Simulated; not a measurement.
# Hg2I2S2, r2SCAN: a self-consistent calculation at fixed positions

Program: an electronic-structure code (development build), plane waves with its own PAW datasets. The cell is a known structure type with other elements put in, then strained and with its atoms displaced. It was generated, and needn't be a real material.

## Input

Lengths are in Å, energies in eV and positions fractional. Keys for the starting density, mixing and convergence are left out.

```yaml
crystal:
  lattice:
    - [6.619856, -0.011047, -0.12562]
    - [-0.007572, 4.546264, 0.025845]
    - [-0.390845, 0.053125, 9.400589]
  atoms:
    - { symbol: Hg, position: [0.048833, 0.22524, 0.190801] }
    - { symbol: Hg, position: [0.973994, 0.751831, 0.811934] }
    - { symbol: I, position: [0.743393, 0.27708, 0.043685] }
    - { symbol: I, position: [0.250659, 0.739824, 0.980084] }
    - { symbol: S, position: [0.396891, 0.231537, 0.376032] }
    - { symbol: S, position: [0.639824, 0.764048, 0.624342] }
kpoints:
  mp_grid: { grid: [3, 4, 2], shift: [0.0, 0.0, 0.5] }
magnetization:
  spin_polarized: false
scf:
  occupations: { method: cold, width: 0.0218 }
  lower_state_search: "off"
hamiltonian:
  pseudopotentials: { kind: paw }
  xc: r2scan
basis:
  ecutwfc: 500
```

## Result

- Free energy: -44518.5798 eV per cell, -7419.7633 eV per atom (its zero depends on the PAW datasets)
- Energy extrapolated to zero smearing: -44518.5796 eV per cell
- Valence electrons: 86
- k-points at the start of the run: 12
- Spin: not polarised

Electrons near each atom are the smooth valence density's integral over a sphere (radii in Å: Hg 1.40, I 1.40, S 1.32). The spheres may overlap, only waves up to 11 Å⁻¹ are summed, and the values aren't ionic charges.

| Atom | Electrons |
|---|---|
| Hg 1 | 18.61 |
| Hg 2 | 18.65 |
| I 3 | 15.20 |
| I 4 | 15.25 |
| S 5 | 4.82 |
| S 6 | 4.83 |

Long-wave Fourier components of the smooth valence density, as its integral over the cell times exp(-iG·r), in electrons:

| h k l | d, Å | Re | Im |
|---|---|---|---|
| 0 0 1 | 9.391 | 37.2 | -2.45 |
| 1 0 0 | 6.609 | 26.5 | -1.61 |
| 1 0 -1 | 5.565 | 22.9 | -2.87 |
| 1 0 1 | 5.257 | 10.1 | -0.71 |
| 0 0 2 | 4.696 | 1.22 | -3.27 |
| 0 1 0 | 4.546 | 0.43 | 0.39 |
| 0 1 1 | 4.110 | -40.9 | -0.80 |
| 0 1 -1 | 4.074 | 35.8 | 2.43 |
| 1 0 -2 | 3.942 | -31.0 | -0.20 |
| 1 -1 0 | 3.750 | -10.3 | -3.53 |
| 1 1 0 | 3.741 | 14.0 | -0.29 |
| 1 0 2 | 3.723 | -11.2 | 0.49 |
| 1 -1 -1 | 3.536 | -41.9 | -0.34 |
| 1 1 -1 | 3.505 | 47.2 | 1.06 |

This state isn't known to be the ground state.
